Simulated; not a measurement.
# CeN, r2SCAN: a self-consistent calculation at fixed positions

Program: an electronic-structure code (development build), plane waves with its own PAW datasets. The cell is a known structure type with other elements put in, at an estimated volume. It was generated, and needn't be a real material.

## Input

Lengths are in Å, energies in eV and positions fractional. Keys for the starting density, mixing and convergence are left out.

```yaml
crystal:
  lattice:
    - [0.0, 2.55516751, 2.55516751]
    - [2.55516751, 0.0, 2.55516751]
    - [2.55516751, 2.55516751, 0.0]
  atoms:
    - { symbol: Ce, position: [0.0, 0.0, 0.0], spin: 1.0 }
    - { symbol: "N", position: [0.5, 0.5, 0.5] }
kpoints:
  mp_grid: { grid: [6, 6, 6], shift: [0.0, 0.0, 0.0] }
magnetization:
  spin_polarized: true
scf:
  occupations: { method: fermi_dirac }
hamiltonian:
  pseudopotentials: { kind: paw }
  xc: r2scan
basis:
  ecutwfc: 500
```

## Result

- Free energy: -6977.9366 eV per cell, -3488.9683 eV per atom (its zero depends on the PAW datasets)
- Energy extrapolated to zero smearing: -6977.9103 eV per cell
- Valence electrons: 17
- k-points at the start of the run: 16
- Spin: collinear
- Total spin moment of the cell: about 0.7 μB

Electrons near each atom are the smooth valence density's integral over a sphere (radii in Å: Ce 1.40, N 1.02). The spheres may overlap, only waves up to 11 Å⁻¹ are summed, and the values aren't ionic charges. The spin moments are the program's own, from other spheres that don't overlap.

| Atom | Electrons | Spin moment, μB |
|---|---|---|
| Ce 1 | 9.38 | 0.61 |
| N 2 | 4.82 | -0.05 |

Long-wave Fourier components of the smooth valence density, as its integral over the cell times exp(-iG·r), in electrons:

| h k l | d, Å | Re | Im |
|---|---|---|---|
| 0 0 1 | 2.950 | 0.96 | 0.00 |
| 0 1 0 | 2.950 | 0.96 | 0.00 |
| 1 0 0 | 2.950 | 0.96 | 0.00 |
| 1 1 1 | 2.950 | 0.96 | 0.00 |
| 0 1 1 | 2.555 | 6.32 | 0.00 |
| 1 0 1 | 2.555 | 6.32 | 0.00 |
| 1 1 0 | 2.555 | 6.32 | 0.00 |
| 0 1 -1 | 1.807 | 2.42 | 0.00 |
| 1 0 -1 | 1.807 | 2.42 | 0.00 |
| 1 1 2 | 1.807 | 2.42 | 0.00 |
| 1 2 1 | 1.807 | 2.42 | 0.00 |
| 1 -1 0 | 1.807 | 2.42 | 0.00 |
| 2 1 1 | 1.807 | 2.42 | 0.00 |
| 0 1 2 | 1.541 | -1.13 | 0.00 |

This state isn't known to be the ground state. An open f shell has many self-consistent states, and a run often ends in a higher one.
